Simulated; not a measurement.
# Au2Br6Rb2, a composed functional: a self-consistent calculation at fixed positions

Program: an electronic-structure code (development build), plane waves with its own PAW datasets. The cell is a known structure type with other elements put in, at an estimated volume. It was generated, and needn't be a real material. It carries a charge of -1 e.

## Input

Lengths are in Å, energies in eV and positions fractional. Keys for the starting density, mixing and convergence are left out.

```yaml
crystal:
  lattice:
    - [0.0, 7.732792, 0.0]
    - [7.732792, 0.0, 0.0]
    - [3.866396, 3.866396, -5.634707]
  atoms:
    - { symbol: Au, position: [0.0, 0.0, 0.0] }
    - { symbol: Au, position: [0.5, 0.5, 0.0] }
    - { symbol: Br, position: [0.222, 0.222, 0.0] }
    - { symbol: Br, position: [0.222, 0.778, 0.0] }
    - { symbol: Br, position: [0.778, 0.778, 0.0] }
    - { symbol: Br, position: [0.778, 0.222, 0.0] }
    - { symbol: Br, position: [0.7122, 0.7122, 0.5756] }
    - { symbol: Br, position: [0.2878, 0.2878, 0.4244] }
    - { symbol: Rb, position: [0.75, 0.25, 0.5] }
    - { symbol: Rb, position: [0.25, 0.75, 0.5] }
kpoints:
  mp_grid: { grid: [3, 3, 3], shift: [0.0, 0.0, 0.5] }
magnetization:
  spin_polarized: false
scf:
  occupations: { method: fermi_dirac }
  lower_state_search: "off"
hamiltonian:
  pseudopotentials: { kind: paw }
  xc:
    exchange: { pbe: { weight: 1.0, kappa: 0.995, mu: 0.1348 } }
    correlation: pbe
total_charge: -1
basis:
  ecutwfc: 420
```

## Result

- Free energy: -48888.4561 eV per cell, -4888.8456 eV per atom (its zero depends on the PAW datasets)
- Energy extrapolated to zero smearing: -48888.4144 eV per cell
- Valence electrons: 99
- k-points at the start of the run: 6
- Spin: not polarised

Electrons near each atom are the smooth valence density's integral over a sphere (radii in Å: Au 1.40, Br 1.40, Rb 1.40). The spheres may overlap, only waves up to 11 Å⁻¹ are summed, and the values aren't ionic charges.

| Atom | Electrons |
|---|---|
| Au 1 | 18.11 |
| Au 2 | 17.93 |
| Br 3 | 6.18 |
| Br 4 | 6.18 |
| Br 5 | 6.18 |
| Br 6 | 6.18 |
| Br 7 | 6.18 |
| Br 8 | 6.18 |
| Rb 9 | 7.43 |
| Rb 10 | 7.43 |

Long-wave Fourier components of the smooth valence density, as the integral over the cell of the density times exp(-iG·r), in electrons:

| h k l | d, Å | Re | Im |
|---|---|---|---|
| 0 1 0 | 6.376 | 1.28 | 0.00 |
| 0 1 1 | 6.376 | 1.28 | 0.00 |
| 1 0 0 | 6.376 | 1.28 | 0.00 |
| 1 0 1 | 6.376 | 1.28 | 0.00 |
| 0 0 1 | 5.635 | 31.4 | 0.00 |
| 1 1 1 | 5.468 | 30.5 | 0.00 |
| 1 -1 0 | 5.468 | 30.5 | 0.00 |
| 1 1 0 | 3.924 | 32.1 | 0.00 |
| 1 1 2 | 3.924 | 32.1 | 0.00 |
| 1 -1 1 | 3.924 | 32.1 | 0.00 |
| 1 -1 -1 | 3.924 | 32.1 | 0.00 |
| 0 2 1 | 3.866 | 31.4 | 0.00 |
| 2 0 1 | 3.866 | 31.4 | 0.00 |
| 0 1 2 | 3.379 | 6.91 | 0.00 |

This state isn't known to be the ground state.
